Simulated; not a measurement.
# Re4HgIn, r2SCAN: a self-consistent calculation at fixed positions

Program: an electronic-structure code (development build), plane waves with its own PAW datasets. The cell is a known structure type with other elements put in, at an estimated volume. It was generated, and needn't be a real material.

## Input

Lengths are in Å, energies in eV and positions fractional. Keys for the starting density, mixing and convergence are left out.

```yaml
crystal:
  lattice:
    - [0.0, 3.733221, 3.733221]
    - [3.733221, 0.0, 3.733221]
    - [3.733221, 3.733221, 0.0]
  atoms:
    - { symbol: Re, position: [0.625, 0.625, 0.625] }
    - { symbol: Re, position: [0.125, 0.625, 0.625] }
    - { symbol: Re, position: [0.625, 0.625, 0.125] }
    - { symbol: Re, position: [0.625, 0.125, 0.625] }
    - { symbol: Hg, position: [0.0, 0.0, 0.0] }
    - { symbol: In, position: [0.25, 0.25, 0.25] }
kpoints:
  mp_grid: { grid: [4, 4, 4], shift: [0.0, 0.0, 0.0] }
magnetization:
  spin_polarized: false
scf:
  occupations: { method: fermi_dirac, width: 0.0169 }
  lower_state_search: "off"
hamiltonian:
  pseudopotentials: { kind: paw }
  xc: r2scan
basis:
  ecutwfc: 500
```

## Result

- Free energy: -62958.6719 eV per cell, -10493.1120 eV per atom (its zero depends on the PAW datasets)
- Energy extrapolated to zero smearing: -62958.6680 eV per cell
- Valence electrons: 93
- k-points at the start of the run: 8
- Spin: not polarised

Electrons near each atom are the smooth valence density's integral over a sphere (radii in Å: Re 1.40, Hg 1.40, In 1.40). The spheres may overlap, only waves up to 11 Å⁻¹ are summed, and the values aren't ionic charges.

| Atom | Electrons |
|---|---|
| Re 1 | 13.87 |
| Re 2 | 13.87 |
| Re 3 | 13.87 |
| Re 4 | 13.87 |
| Hg 5 | 18.67 |
| In 6 | 11.46 |

Long-wave Fourier components of the smooth valence density, as its integral over the cell times exp(-iG·r), in electrons:

| h k l | d, Å | Re | Im |
|---|---|---|---|
| 0 0 1 | 4.311 | 0.08 | 5.92 |
| 0 1 0 | 4.311 | 0.08 | 5.92 |
| 1 0 0 | 4.311 | 0.08 | 5.92 |
| 1 1 1 | 4.311 | 0.08 | -5.92 |
| 0 1 1 | 3.733 | 5.67 | 0.00 |
| 1 0 1 | 3.733 | 5.67 | 0.00 |
| 1 1 0 | 3.733 | 5.67 | 0.00 |
| 0 1 -1 | 2.640 | 17.9 | 0.00 |
| 1 0 -1 | 2.640 | 17.9 | 0.00 |
| 1 1 2 | 2.640 | 17.9 | 0.00 |
| 1 2 1 | 2.640 | 17.9 | 0.00 |
| 1 -1 0 | 2.640 | 17.9 | 0.00 |
| 2 1 1 | 2.640 | 17.9 | 0.00 |
| 0 1 2 | 2.251 | 17.1 | 13.4 |

This state isn't known to be the ground state.
